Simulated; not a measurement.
# Ni2F4, PBE: a self-consistent calculation at fixed positions

Program: an electronic-structure code (development build), plane waves with its own PAW datasets. The cell is a slab in vacuum. It was generated, and needn't be a real material.

## Input

Lengths are in Å, energies in eV and positions fractional. Keys for the starting density, mixing and convergence are left out.

```yaml
crystal:
  lattice:
    - [4.597513, 0.0, 0.0]
    - [0.026806, 5.509792, 0.0]
    - [0.0, 0.0, 10.502651]
  atoms:
    - { symbol: Ni, position: [0.016759, 0.073575, 0.021935], spin: 2.0 }
    - { symbol: Ni, position: [0.515664, 0.531225, 0.026445], spin: 2.0 }
    - { symbol: F, position: [0.3343, 0.593255, 0.211368], spin: 0.0 }
    - { symbol: F, position: [0.2, 0.070877, 0.231646], spin: 0.0 }
    - { symbol: F, position: [0.704778, 0.782137, 0.102597], spin: 0.0 }
    - { symbol: F, position: [0.875118, 0.325764, 0.114521], spin: 0.0 }
kpoints:
  mp_grid: { grid: [4, 3, 1], shift: [0.0, 0.0, 0.0] }
magnetization:
  spin_polarized: true
scf:
  occupations: { method: fermi_dirac, width: 0.0782 }
hamiltonian:
  pseudopotentials: { kind: paw }
  xc: pbe
basis:
  ecutwfc: 420
```

## Result

- Free energy: -14902.5055 eV per cell, -2483.7509 eV per atom (its zero depends on the PAW datasets)
- Energy extrapolated to zero smearing: -14902.4540 eV per cell
- Valence electrons: 64
- k-points at the start of the run: 7
- Spin: collinear
- Total spin moment of the cell: about 4.1 μB

Electrons near each atom are the smooth valence density's integral over a sphere (radii in Å: Ni 1.38, F 0.96). The spheres may overlap, only waves up to 11 Å⁻¹ are summed, and the values aren't ionic charges. The spin moments are the program's own, from other spheres that don't overlap.

| Atom | Electrons | Spin moment, μB |
|---|---|---|
| Ni 1 | 17.12 | 1.20 |
| Ni 2 | 17.18 | 1.29 |
| F 3 | 6.46 | 0.44 |
| F 4 | 6.42 | 0.54 |
| F 5 | 6.61 | 0.15 |
| F 6 | 6.61 | 0.18 |

Long-wave Fourier components of the smooth valence density, as its integral over the cell times exp(-iG·r), in electrons:

| h k l | d, Å | Re | Im |
|---|---|---|---|
| 0 0 1 | 10.503 | 47.2 | -27.9 |
| 0 1 0 | 5.510 | -2.60 | -2.64 |
| 0 0 2 | 5.251 | 20.9 | -26.9 |
| 0 1 1 | 4.879 | -2.77 | -1.45 |
| 0 1 -1 | 4.879 | -3.35 | -3.86 |
| 1 0 0 | 4.598 | 1.45 | -0.95 |
| 1 0 1 | 4.212 | -3.09 | 5.77 |
| 1 0 -1 | 4.212 | 5.97 | 6.33 |
| 0 1 2 | 3.801 | -1.33 | 0.66 |
| 0 1 -2 | 3.801 | -2.36 | -6.88 |
| 1 1 0 | 3.538 | 26.1 | -21.1 |
| 1 -1 0 | 3.522 | 31.0 | 12.6 |
| 0 0 3 | 3.501 | 14.6 | -13.2 |
| 1 0 2 | 3.459 | 7.04 | 11.0 |

This state isn't known to be the ground state.
